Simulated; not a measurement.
# BrIrAl4Si2, HSE06: a self-consistent calculation at fixed positions

Program: an electronic-structure code (development build), plane waves with its own PAW datasets. The cell is a known structure type with other elements put in, at an estimated volume. It was generated, and needn't be a real material.

## Input

Lengths are in Å, energies in eV and positions fractional. Keys for the starting density, mixing and convergence are left out.

```yaml
crystal:
  lattice:
    - [4.199801, 0.0, 0.0]
    - [0.0, 4.199801, 0.0]
    - [0.0, 0.0, 8.280437]
  atoms:
    - { symbol: Br, position: [0.0, 0.0, 0.5] }
    - { symbol: Ir, position: [0.0, 0.0, 0.0] }
    - { symbol: Al, position: [0.0, 0.5, 0.167] }
    - { symbol: Al, position: [0.5, 0.0, 0.167] }
    - { symbol: Al, position: [0.0, 0.5, 0.833] }
    - { symbol: Al, position: [0.5, 0.0, 0.833] }
    - { symbol: Si, position: [0.5, 0.5, 0.3578] }
    - { symbol: Si, position: [0.5, 0.5, 0.6422] }
kpoints:
  mp_grid: { grid: [3, 3, 1], shift: [0, 0, 0] }
magnetization:
  spin_polarized: false
scf:
  occupations: { method: fermi_dirac }
hamiltonian:
  pseudopotentials: { kind: paw }
  xc: hse06
basis:
  ecutwfc: 420
```

## Result

The hybrid ran on the mesh above. Its free energy and density were then corrected to a 4×4×2 mesh, by adding the change that a PBE run showed between the two meshes.

- Free energy: -18147.5718 eV per cell, -2268.4465 eV per atom (its zero depends on the PAW datasets)
- Valence electrons: 44
- k-points at the start of the run: 3
- Spin: not polarised

Electrons near each atom are the smooth valence density's integral over a sphere (radii in Å: Br 1.40, Ir 1.40, Al 1.40, Si 1.40). The spheres may overlap, only waves up to 11 Å⁻¹ are summed, and the values aren't ionic charges.

| Atom | Electrons |
|---|---|
| Br 1 | 6.04 |
| Ir 2 | 16.43 |
| Al 3 | 2.25 |
| Al 4 | 2.25 |
| Al 5 | 2.25 |
| Al 6 | 2.25 |
| Si 7 | 3.28 |
| Si 8 | 3.28 |

Long-wave Fourier components of the smooth valence density, as its integral over the cell times exp(-iG·r), in electrons:

| h k l | d, Å | Re | Im |
|---|---|---|---|
| 0 0 1 | 8.280 | 10.1 | 0.00 |
| 0 1 0 | 4.200 | 13.3 | 0.00 |
| 1 0 0 | 4.200 | 13.3 | 0.00 |
| 0 0 2 | 4.140 | 13.8 | 0.00 |
| 0 1 1 | 3.746 | 10.2 | 0.00 |
| 0 1 -1 | 3.746 | 10.2 | 0.00 |
| 1 0 1 | 3.746 | 10.2 | 0.00 |
| 1 0 -1 | 3.746 | 10.2 | 0.00 |
| 1 1 0 | 2.970 | 13.0 | 0.00 |
| 1 -1 0 | 2.970 | 13.0 | 0.00 |
| 0 1 2 | 2.948 | 13.1 | 0.00 |
| 0 1 -2 | 2.948 | 13.1 | 0.00 |
| 1 0 2 | 2.948 | 13.1 | 0.00 |
| 1 0 -2 | 2.948 | 13.1 | 0.00 |

This state isn't known to be the ground state.
